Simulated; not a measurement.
# MnNi, PBE with spin-orbit coupling: a self-consistent calculation at fixed positions

Program: an electronic-structure code (development build), plane waves with its own PAW datasets. The cell is a known structure type with other elements put in, at an estimated volume. It was generated, and needn't be a real material.

## Input

Lengths are in Å, energies in eV and positions fractional. Keys for the starting density, mixing and convergence are left out.

```yaml
crystal:
  lattice:
    - [2.97255095, 0.0, 0.0]
    - [0.0, 2.97255095, 0.0]
    - [0.0, 0.0, 2.97255095]
  atoms:
    - { symbol: Mn, position: [0.0, 0.0, 0.0], spin: 3.89, spin_axis: [0.0, 0.0, 1.0] }
    - { symbol: Ni, position: [0.5, 0.5, 0.5], spin: 1.73, spin_axis: [1.0, 0.0, 0.0] }
kpoints:
  mp_grid: { grid: [6, 6, 6], shift: [0.0, 0.0, 0.0] }
magnetization:
  noncollinear: true
  spin_orbit: true
scf:
  occupations: { method: fermi_dirac }
hamiltonian:
  pseudopotentials: { kind: paw_fr }
  xc: pbe
basis:
  ecutwfc: 420
```

## Result

The moments were held by a constraint that the input above leaves out: spin_locking {"lock_directions": true}.

- Free energy: -9738.8430 eV per cell, -4869.4215 eV per atom (its zero depends on the PAW datasets)
- Energy extrapolated to zero smearing: -9738.8043 eV per cell
- Valence electrons: 33
- k-points at the start of the run: 80
- Spin: spinor wavefunctions
- Total spin moment of the cell: about (0.0, 0.0, 3.8) μB

Electrons near each atom are the smooth valence density's integral over a sphere (radii in Å: Mn 1.40, Ni 1.38). The spheres may overlap, only waves up to 11 Å⁻¹ are summed, and the values aren't ionic charges. The spin moments are the program's own, under a smooth weight round each atom that overlaps its neighbours', so an atom can show some of a neighbour's spin and they needn't add up to the total.

| Atom | Electrons | Spin moment (x, y, z), μB |
|---|---|---|
| Mn 1 | 14.43 | 0.00, 0.00, 3.46 |
| Ni 2 | 17.77 | 0.00, 0.00, 0.10 |

Long-wave Fourier components of the smooth valence density, as its integral over the cell times exp(-iG·r), in electrons:

| h k l | d, Å | Re | Im |
|---|---|---|---|
| 0 0 1 | 2.973 | -3.26 | 0.00 |
| 0 1 0 | 2.973 | -3.26 | 0.00 |
| 1 0 0 | 2.973 | -3.26 | 0.00 |
| 0 1 1 | 2.102 | 18.7 | 0.00 |
| 0 1 -1 | 2.102 | 18.7 | 0.00 |
| 1 0 1 | 2.102 | 18.7 | 0.00 |
| 1 0 -1 | 2.102 | 18.7 | 0.00 |
| 1 1 0 | 2.102 | 18.7 | 0.00 |
| 1 -1 0 | 2.102 | 18.7 | 0.00 |
| 1 1 1 | 1.716 | -2.73 | 0.00 |
| 1 1 -1 | 1.716 | -2.73 | 0.00 |
| 1 -1 1 | 1.716 | -2.73 | 0.00 |
| 1 -1 -1 | 1.716 | -2.73 | 0.00 |
| 0 0 2 | 1.486 | 12.9 | 0.00 |
